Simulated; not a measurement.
# Cu4As6Br2, r2SCAN: a self-consistent calculation at fixed positions

Program: an electronic-structure code (development build), plane waves with its own PAW datasets. The cell is a known structure type with other elements put in, at an estimated volume. It was generated, and needn't be a real material.

## Input

Lengths are in Å, energies in eV and positions fractional. Keys for the starting density, mixing and convergence are left out.

```yaml
crystal:
  lattice:
    - [3.93547, 4.468368, 0.0]
    - [3.93547, -4.468368, 0.0]
    - [1.486625, 0.0, -7.439843]
  atoms:
    - { symbol: Cu, position: [0.153, 0.847, 0.0], spin: 1.0 }
    - { symbol: Cu, position: [0.847, 0.153, 0.5], spin: 1.0 }
    - { symbol: Cu, position: [0.644, 0.36, 0.914], spin: 1.0 }
    - { symbol: Cu, position: [0.36, 0.644, 0.414], spin: 1.0 }
    - { symbol: As, position: [0.168, 0.074, 0.683] }
    - { symbol: As, position: [0.074, 0.168, 0.183] }
    - { symbol: As, position: [0.032, 0.452, 0.961] }
    - { symbol: As, position: [0.452, 0.032, 0.461] }
    - { symbol: As, position: [0.417, 0.323, 0.243] }
    - { symbol: As, position: [0.323, 0.417, 0.743] }
    - { symbol: Br, position: [0.623, 0.883, 0.96] }
    - { symbol: Br, position: [0.883, 0.623, 0.46] }
kpoints:
  mp_grid: { grid: [3, 3, 3], shift: [0.5, 0.5, 0.0] }
magnetization:
  spin_polarized: true
scf:
  occupations: { method: fermi_dirac }
hamiltonian:
  pseudopotentials: { kind: paw }
  xc: r2scan
basis:
  ecutwfc: 500
```

## Result

- Free energy: -61296.8887 eV per cell, -5108.0741 eV per atom (its zero depends on the PAW datasets)
- Energy extrapolated to zero smearing: -61296.7607 eV per cell
- Valence electrons: 180
- k-points at the start of the run: 10
- Spin: collinear, with every site's spin moment under 0.01 μB

Electrons near each atom are the smooth valence density's integral over a sphere (radii in Å: Cu 1.40, As 1.40, Br 1.40). The spheres may overlap, only waves up to 11 Å⁻¹ are summed, and the values aren't ionic charges.

| Atom | Electrons |
|---|---|
| Cu 1 | 18.30 |
| Cu 2 | 18.30 |
| Cu 3 | 18.33 |
| Cu 4 | 18.33 |
| As 5 | 14.31 |
| As 6 | 14.31 |
| As 7 | 14.40 |
| As 8 | 14.40 |
| As 9 | 14.32 |
| As 10 | 14.32 |
| Br 11 | 6.03 |
| Br 12 | 6.03 |

Long-wave Fourier components of the smooth valence density, as its integral over the cell times exp(-iG·r), in electrons:

| h k l | d, Å | Re | Im |
|---|---|---|---|
| 0 1 0 | 5.841 | -0.45 | -34.4 |
| 1 0 0 | 5.841 | -0.45 | -34.4 |
| 0 1 1 | 4.966 | -14.7 | -3.56 |
| 1 0 1 | 4.966 | 14.7 | 3.56 |
| 1 -1 0 | 4.468 | 0.14 | 0.00 |
| 0 1 -1 | 4.295 | -22.2 | 6.31 |
| 1 0 -1 | 4.295 | 22.2 | -6.31 |
| 1 1 0 | 3.859 | 32.3 | -2.80 |
| 1 -1 1 | 3.831 | 10.2 | -33.4 |
| 1 -1 -1 | 3.831 | -10.2 | -33.4 |
| 0 0 2 | 3.720 | 35.8 | 23.5 |
| 0 1 2 | 3.373 | 0.99 | -2.66 |
| 1 0 2 | 3.373 | 0.99 | -2.66 |
| 1 1 2 | 2.987 | 9.19 | 4.44 |

This state isn't known to be the ground state.
